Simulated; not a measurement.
# W3Al6, PBE0: a self-consistent calculation at fixed positions

Program: an electronic-structure code (development build), plane waves with its own PAW datasets. The cell matches entry 1528542 of the Crystallography Open Database, at 0.987 times its volume per atom.

## Input

Lengths are in Å, energies in eV and positions fractional. Keys for the starting density, mixing and convergence are left out.

```yaml
crystal:
  lattice:
    - [4.721228, 0.0, 0.0]
    - [-2.360614, 4.088707, 0.0]
    - [0.0, 0.0, 6.576486]
  atoms:
    - { symbol: W, position: [0.5, 0.5, 0.1667] }
    - { symbol: W, position: [0.0, 0.5, 0.83337] }
    - { symbol: W, position: [0.5, 0.0, 0.50003] }
    - { symbol: Al, position: [0.8382, 0.1618, 0.1667] }
    - { symbol: Al, position: [0.6764, 0.8382, 0.83337] }
    - { symbol: Al, position: [0.8382, 0.6764, 0.50003] }
    - { symbol: Al, position: [0.1618, 0.8382, 0.1667] }
    - { symbol: Al, position: [0.3236, 0.1618, 0.83337] }
    - { symbol: Al, position: [0.1618, 0.3236, 0.50003] }
kpoints:
  mp_grid: { grid: [3, 3, 2], shift: [0, 0, 0] }
magnetization:
  spin_polarized: false
scf:
  occupations: { method: methfessel_paxton, width: 0.0132 }
hamiltonian:
  pseudopotentials: { kind: paw }
  xc: pbe0
basis:
  ecutwfc: 420
```

## Result

The hybrid ran on the mesh above. Its free energy and density were then corrected to a 5×5×3 mesh, by adding the change that a PBE run showed between the two meshes.

- Free energy: -34377.4297 eV per cell, -3819.7144 eV per atom (its zero depends on the PAW datasets)
- Valence electrons: 60
- k-points at the start of the run: 6
- Spin: not polarised

Electrons near each atom are the smooth valence density's integral over a sphere (radii in Å: W 1.40, Al 1.40). The spheres may overlap, only waves up to 11 Å⁻¹ are summed, and the values aren't ionic charges.

| Atom | Electrons |
|---|---|
| W 1 | 12.59 |
| W 2 | 12.59 |
| W 3 | 12.60 |
| Al 4 | 2.72 |
| Al 5 | 2.72 |
| Al 6 | 2.72 |
| Al 7 | 2.72 |
| Al 8 | 2.72 |
| Al 9 | 2.72 |

Long-wave Fourier components of the smooth valence density, as its integral over the cell times exp(-iG·r), in electrons:

| h k l | d, Å | Re | Im |
|---|---|---|---|
| 0 1 0 | 4.089 | -8.22 | 0.00 |
| 1 0 0 | 4.089 | -8.22 | 0.00 |
| 1 -1 0 | 4.089 | -8.22 | 0.00 |
| 0 1 1 | 3.472 | -15.3 | 0.00 |
| 0 1 -1 | 3.472 | -15.3 | 0.00 |
| 1 0 1 | 3.472 | 7.67 | 13.3 |
| 1 0 -1 | 3.472 | 7.67 | -13.3 |
| 1 -1 1 | 3.472 | 7.67 | -13.3 |
| 1 -1 -1 | 3.472 | 7.67 | 13.3 |
| 0 1 2 | 2.562 | 11.4 | 0.00 |
| 0 1 -2 | 2.562 | 11.4 | 0.00 |
| 1 0 2 | 2.562 | -5.71 | 9.89 |
| 1 0 -2 | 2.562 | -5.71 | -9.89 |
| 1 -1 2 | 2.562 | -5.71 | -9.88 |

This state isn't known to be the ground state.
